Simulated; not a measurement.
# Hf4Si8Pd4, PBE: a self-consistent calculation at fixed positions

Program: an electronic-structure code (development build), plane waves with its own PAW datasets. The cell is a known structure type with other elements put in, then strained and with its atoms displaced. It was generated, and needn't be a real material.

## Input

Lengths are in Å, energies in eV and positions fractional. Keys for the starting density, mixing and convergence are left out.

```yaml
crystal:
  lattice:
    - [6.32712, -0.011809, 0.01358]
    - [-0.007554, 4.145903, -0.128461]
    - [0.020541, -0.303743, 9.52614]
  atoms:
    - { symbol: Hf, position: [0.262354, 0.220815, 0.316395] }
    - { symbol: Hf, position: [0.257391, 0.807657, 0.815497] }
    - { symbol: Hf, position: [0.742264, 0.254934, 0.171546] }
    - { symbol: Hf, position: [0.789256, 0.753643, 0.679833] }
    - { symbol: Si, position: [0.249265, 0.300888, 0.062464] }
    - { symbol: Si, position: [0.264073, 0.75121, 0.519678] }
    - { symbol: Si, position: [0.74481, 0.248171, 0.487337] }
    - { symbol: Si, position: [0.772379, 0.729941, 0.978526] }
    - { symbol: Pd, position: [0.601853, 0.263943, 0.904921] }
    - { symbol: Pd, position: [0.9235, 0.784563, 0.38739] }
    - { symbol: Pd, position: [0.11922, 0.327058, 0.595147] }
    - { symbol: Pd, position: [0.410666, 0.734807, 0.090181] }
    - { symbol: Si, position: [0.968962, 0.288318, 0.837525] }
    - { symbol: Si, position: [0.568022, 0.75417, 0.319294] }
    - { symbol: Si, position: [0.43517, 0.194038, 0.660879] }
    - { symbol: Si, position: [0.036282, 0.752474, 0.137083] }
kpoints:
  mp_grid: { grid: [3, 4, 2], shift: [0.5, 0.5, 0.0] }
magnetization:
  spin_polarized: false
scf:
  occupations: { method: fermi_dirac }
  lower_state_search: "off"
hamiltonian:
  pseudopotentials: { kind: paw }
  xc: pbe
basis:
  ecutwfc: 420
```

## Result

- Free energy: -95868.1677 eV per cell, -5991.7605 eV per atom (its zero depends on the PAW datasets)
- Energy extrapolated to zero smearing: -95868.0304 eV per cell
- Valence electrons: 208
- k-points at the start of the run: 12
- Spin: not polarised

Electrons near each atom are the smooth valence density's integral over a sphere (radii in Å: Hf 1.40, Si 1.40, Pd 1.40). The spheres may overlap, only waves up to 11 Å⁻¹ are summed, and the values aren't ionic charges.

| Atom | Electrons |
|---|---|
| Hf 1 | 24.12 |
| Hf 2 | 24.09 |
| Hf 3 | 24.11 |
| Hf 4 | 24.01 |
| Si 5 | 4.17 |
| Si 6 | 3.92 |
| Si 7 | 3.54 |
| Si 8 | 3.92 |
| Pd 9 | 17.71 |
| Pd 10 | 17.70 |
| Pd 11 | 17.97 |
| Pd 12 | 17.97 |
| Si 13 | 3.64 |
| Si 14 | 3.71 |
| Si 15 | 3.88 |
| Si 16 | 3.84 |

Long-wave Fourier components of the smooth valence density, as its integral over the cell times exp(-iG·r), in electrons:

| h k l | d, Å | Re | Im |
|---|---|---|---|
| 0 0 1 | 9.512 | 2.99 | -1.02 |
| 1 0 0 | 6.327 | 1.67 | -3.17 |
| 1 0 1 | 5.278 | -36.2 | 9.99 |
| 1 0 -1 | 5.258 | -38.8 | 1.00 |
| 0 0 2 | 4.756 | -30.9 | -3.51 |
| 0 1 0 | 4.140 | 4.25 | 0.55 |
| 0 1 -1 | 3.886 | 36.1 | -0.84 |
| 1 0 2 | 3.809 | 23.8 | -0.27 |
| 1 0 -2 | 3.794 | -30.7 | 3.03 |
| 0 1 1 | 3.712 | -34.8 | -2.86 |
| 1 -1 0 | 3.470 | -1.39 | -13.6 |
| 1 1 0 | 3.459 | -1.26 | 3.57 |
| 1 -1 1 | 3.319 | -42.3 | -6.62 |
| 1 1 -1 | 3.304 | 50.8 | -5.67 |

This state isn't known to be the ground state.
